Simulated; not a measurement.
# Au2Br6Cs2, r2SCAN: a self-consistent calculation at fixed positions

Program: an electronic-structure code (development build), plane waves with its own PAW datasets. The cell is disordered. It was generated, and needn't be a real material.

## Input

Lengths are in Å, energies in eV and positions fractional. Keys for the starting density, mixing and convergence are left out.

```yaml
crystal:
  lattice:
    - [6.91089, -0.790269, 0.218716]
    - [0.749937, 7.061664, 0.634623]
    - [-0.985094, 0.662522, 6.984078]
  atoms:
    - { symbol: Au, position: [0.673315, 0.425698, 0.718865] }
    - { symbol: Au, position: [0.832098, 0.167172, 0.456932] }
    - { symbol: Br, position: [0.734423, 0.821653, 0.794226] }
    - { symbol: Br, position: [0.312364, 0.131047, 0.609487] }
    - { symbol: Br, position: [0.555427, 0.869324, 0.39076] }
    - { symbol: Br, position: [0.894555, 0.527412, 0.104059] }
    - { symbol: Br, position: [0.021136, 0.189716, 0.842348] }
    - { symbol: Br, position: [0.233953, 0.905214, 0.1058] }
    - { symbol: Cs, position: [0.398489, 0.388116, 0.143093] }
    - { symbol: Cs, position: [0.124568, 0.654567, 0.566962] }
kpoints:
  mp_grid: { grid: [3, 3, 3], shift: [0.5, 0.5, 0.5] }
magnetization:
  spin_polarized: false
scf:
  occupations: { method: fermi_dirac }
  lower_state_search: "off"
hamiltonian:
  pseudopotentials: { kind: paw }
  xc: r2scan
basis:
  ecutwfc: 500
```

## Result

- Free energy: -54459.6000 eV per cell, -5445.9600 eV per atom (its zero depends on the PAW datasets)
- Energy extrapolated to zero smearing: -54459.5189 eV per cell
- Valence electrons: 98
- k-points at the start of the run: 14
- Spin: not polarised

Electrons near each atom are the smooth valence density's integral over a sphere (radii in Å: Au 1.40, Br 1.40, Cs 1.40). The spheres may overlap, only waves up to 11 Å⁻¹ are summed, and the values aren't ionic charges.

| Atom | Electrons |
|---|---|
| Au 1 | 17.57 |
| Au 2 | 17.55 |
| Br 3 | 5.94 |
| Br 4 | 6.00 |
| Br 5 | 5.93 |
| Br 6 | 6.00 |
| Br 7 | 5.98 |
| Br 8 | 5.98 |
| Cs 9 | 6.68 |
| Cs 10 | 6.68 |

Long-wave Fourier components of the smooth valence density, as its integral over the cell times exp(-iG·r), in electrons:

| h k l | d, Å | Re | Im |
|---|---|---|---|
| 0 1 0 | 7.030 | -4.17 | -17.3 |
| 0 0 1 | 6.937 | -16.8 | 13.0 |
| 1 0 0 | 6.910 | 2.62 | 20.5 |
| 0 1 1 | 5.408 | -4.13 | 0.06 |
| 1 0 -1 | 5.214 | 11.5 | -11.4 |
| 1 1 0 | 4.965 | 16.6 | -11.5 |
| 1 -1 0 | 4.893 | -6.64 | -4.93 |
| 1 0 1 | 4.629 | -13.2 | -13.7 |
| 0 1 -1 | 4.572 | -13.5 | 18.9 |
| 1 -1 -1 | 4.437 | -0.24 | -19.4 |
| 1 1 1 | 4.100 | -3.12 | 1.31 |
| 1 1 -1 | 3.977 | -19.8 | -7.68 |
| 1 -1 1 | 3.668 | 23.6 | -4.05 |
| 0 2 0 | 3.515 | -0.29 | 2.00 |

This state isn't known to be the ground state.
